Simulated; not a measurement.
# Ir3Si2Ce, r2SCAN: a self-consistent calculation at fixed positions

Program: an electronic-structure code (development build), plane waves with its own PAW datasets. The cell is a known structure type with other elements put in, at an estimated volume. It was generated, and needn't be a real material.

## Input

Lengths are in Å, energies in eV and positions fractional. Keys for the starting density, mixing and convergence are left out.

```yaml
crystal:
  lattice:
    - [5.90588694, 0.0, 0.0]
    - [-2.95294297, 5.11464906, 0.0]
    - [0.0, 0.0, 3.32543525]
  atoms:
    - { symbol: Ir, position: [0.0, 0.5, 0.5] }
    - { symbol: Ir, position: [0.5, 0.0, 0.5] }
    - { symbol: Ir, position: [0.5, 0.5, 0.5] }
    - { symbol: Si, position: [0.3333, 0.6667, 0.0] }
    - { symbol: Si, position: [0.6666, 0.3333, 0.0] }
    - { symbol: Ce, position: [0.0, 0.0, 0.0] }
kpoints:
  mp_grid: { grid: [4, 4, 5], shift: [0.0, 0.0, 0.5] }
magnetization:
  spin_polarized: false
scf:
  occupations: { method: fermi_dirac, width: 0.0249 }
  lower_state_search: standard
hamiltonian:
  pseudopotentials: { kind: paw }
  xc: r2scan
basis:
  ecutwfc: 500
```

## Result

- Free energy: -43718.5816 eV per cell, -7286.4303 eV per atom (its zero depends on the PAW datasets)
- Energy extrapolated to zero smearing: -43718.5685 eV per cell
- Valence electrons: 71
- k-points at the start of the run: 21
- Spin: not polarised

Electrons near each atom are the smooth valence density's integral over a sphere (radii in Å: Ir 1.40, Si 1.40, Ce 1.40). The spheres may overlap, only waves up to 11 Å⁻¹ are summed, and the values aren't ionic charges.

| Atom | Electrons |
|---|---|
| Ir 1 | 16.30 |
| Ir 2 | 16.30 |
| Ir 3 | 16.30 |
| Si 4 | 4.34 |
| Si 5 | 4.34 |
| Ce 6 | 9.27 |

Long-wave Fourier components of the smooth valence density, as its integral over the cell times exp(-iG·r), in electrons:

| h k l | d, Å | Re | Im |
|---|---|---|---|
| 0 1 0 | 5.115 | -8.28 | 0.00 |
| 1 0 0 | 5.115 | -8.28 | 0.00 |
| 1 -1 0 | 5.115 | -8.28 | 0.00 |
| 0 0 1 | 3.325 | -24.8 | 0.00 |
| 1 1 0 | 2.953 | -3.55 | 0.00 |
| 1 -2 0 | 2.953 | -3.55 | 0.00 |
| 2 -1 0 | 2.953 | -3.55 | 0.00 |
| 0 1 1 | 2.788 | 12.2 | 0.00 |
| 0 1 -1 | 2.788 | 12.2 | 0.00 |
| 1 0 1 | 2.788 | 12.2 | 0.00 |
| 1 0 -1 | 2.788 | 12.2 | 0.00 |
| 1 -1 1 | 2.788 | 12.2 | 0.00 |
| 1 -1 -1 | 2.788 | 12.2 | 0.00 |
| 0 2 0 | 2.557 | 27.7 | 0.00 |

This state isn't known to be the ground state.
